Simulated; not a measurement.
# N4W3, r2SCAN: a self-consistent calculation at fixed positions

Program: an electronic-structure code (development build), plane waves with its own PAW datasets. The cell matches entry 1542200 of the Crystallography Open Database, at 0.995 times its volume per atom.

## Input

Lengths are in Å, energies in eV and positions fractional. Keys for the starting density, mixing and convergence are left out.

```yaml
crystal:
  lattice:
    - [4.11509277, 0.0, 0.0]
    - [0.0, 4.11509277, 0.0]
    - [0.0, 0.0, 4.11509277]
  atoms:
    - { symbol: "N", position: [0.5, 0.5, 0.5] }
    - { symbol: "N", position: [0.5, 0.0, 0.0] }
    - { symbol: "N", position: [0.0, 0.5, 0.0] }
    - { symbol: "N", position: [0.0, 0.0, 0.5] }
    - { symbol: W, position: [0.5, 0.5, 0.0] }
    - { symbol: W, position: [0.0, 0.5, 0.5] }
    - { symbol: W, position: [0.5, 0.0, 0.5] }
kpoints:
  mp_grid: { grid: [5, 5, 5], shift: [0.0, 0.0, 0.0] }
magnetization:
  spin_polarized: false
scf:
  occupations: { method: fermi_dirac, width: 0.0176 }
  lower_state_search: "off"
hamiltonian:
  pseudopotentials: { kind: paw }
  xc: r2scan
basis:
  ecutwfc: 500
```

## Result

- Free energy: -32731.9172 eV per cell, -4675.9882 eV per atom (its zero depends on the PAW datasets)
- Energy extrapolated to zero smearing: -32731.9167 eV per cell
- Valence electrons: 62
- k-points at the start of the run: 10
- Spin: not polarised

Electrons near each atom are the smooth valence density's integral over a sphere (radii in Å: N 1.02, W 1.40). The spheres may overlap, only waves up to 11 Å⁻¹ are summed, and the values aren't ionic charges.

| Atom | Electrons |
|---|---|
| N 1 | 5.51 |
| N 2 | 5.17 |
| N 3 | 5.17 |
| N 4 | 5.17 |
| W 5 | 13.29 |
| W 6 | 13.29 |
| W 7 | 13.29 |

Long-wave Fourier components of the smooth valence density, as its integral over the cell times exp(-iG·r), in electrons:

| h k l | d, Å | Re | Im |
|---|---|---|---|
| 0 0 1 | 4.115 | -9.49 | 0.00 |
| 0 1 0 | 4.115 | -9.49 | 0.00 |
| 1 0 0 | 4.115 | -9.49 | 0.00 |
| 0 1 1 | 2.910 | -7.01 | 0.00 |
| 0 1 -1 | 2.910 | -7.01 | 0.00 |
| 1 0 1 | 2.910 | -7.01 | 0.00 |
| 1 0 -1 | 2.910 | -7.01 | 0.00 |
| 1 1 0 | 2.910 | -7.01 | 0.00 |
| 1 -1 0 | 2.910 | -7.01 | 0.00 |
| 1 1 1 | 2.376 | 5.21 | 0.00 |
| 1 1 -1 | 2.376 | 5.21 | 0.00 |
| 1 -1 1 | 2.376 | 5.21 | 0.00 |
| 1 -1 -1 | 2.376 | 5.21 | 0.00 |
| 0 0 2 | 2.058 | 21.3 | 0.00 |

This state isn't known to be the ground state.
